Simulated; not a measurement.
# InNZnSc2, HSE06: a self-consistent calculation at fixed positions

Program: an electronic-structure code (development build), plane waves with its own PAW datasets. The cell is a crystal's, with a point defect. It was generated, and needn't be a real material.

## Input

Lengths are in Å, energies in eV and positions fractional. Keys for the starting density, mixing and convergence are left out.

```yaml
crystal:
  lattice:
    - [4.343756, 0.033124, -0.014544]
    - [0.033124, 4.376375, 0.070422]
    - [-0.014544, 0.070422, 4.208335]
  atoms:
    - { symbol: In, position: [0.021356, 0.965598, 0.992667] }
    - { symbol: "N", position: [0.524338, 0.513952, 0.464762] }
    - { symbol: Zn, position: [0.531573, 0.51779, 0.984488] }
    - { symbol: Sc, position: [0.031435, 0.49068, 0.537182] }
    - { symbol: Sc, position: [0.492604, 0.041786, 0.526619] }
kpoints:
  mp_grid: { grid: [3, 3, 3], shift: [0, 0, 0] }
magnetization:
  spin_polarized: false
scf:
  occupations: { method: fermi_dirac }
hamiltonian:
  pseudopotentials: { kind: paw }
  xc: hse06
basis:
  ecutwfc: 420
```

## Result

The hybrid ran on the mesh above. Its free energy and density were then corrected to a 4×4×4 mesh, by adding the change that a PBE run showed between the two meshes.

- Free energy: -13579.5120 eV per cell, -2715.9024 eV per atom (its zero depends on the PAW datasets)
- Valence electrons: 52
- k-points at the start of the run: 14
- Spin: not polarised

Electrons near each atom are the smooth valence density's integral over a sphere (radii in Å: In 1.40, N 1.02, Zn 1.40, Sc 1.40). The spheres may overlap, only waves up to 11 Å⁻¹ are summed, and the values aren't ionic charges.

| Atom | Electrons |
|---|---|
| In 1 | 11.74 |
| N 2 | 4.97 |
| Zn 3 | 11.48 |
| Sc 4 | 9.74 |
| Sc 5 | 9.75 |

Long-wave Fourier components of the smooth valence density, as its integral over the cell times exp(-iG·r), in electrons:

| h k l | d, Å | Re | Im |
|---|---|---|---|
| 0 1 0 | 4.374 | -4.67 | 0.99 |
| 1 0 0 | 4.343 | -4.24 | -0.71 |
| 0 0 1 | 4.207 | -0.21 | 3.70 |
| 1 1 0 | 3.106 | 6.74 | -0.54 |
| 0 1 1 | 3.083 | 2.93 | 4.19 |
| 1 -1 0 | 3.059 | 7.02 | -3.98 |
| 1 0 -1 | 3.033 | 2.51 | 0.93 |
| 1 0 1 | 3.011 | 3.18 | 2.29 |
| 0 1 -1 | 2.983 | 2.24 | 4.37 |
| 1 1 1 | 2.521 | 20.6 | -4.69 |
| 1 -1 -1 | 2.507 | 20.4 | -0.66 |
| 1 1 -1 | 2.477 | 20.9 | -1.24 |
| 1 -1 1 | 2.442 | 20.1 | -3.86 |
| 0 2 0 | 2.187 | 22.4 | -1.46 |

This state isn't known to be the ground state.
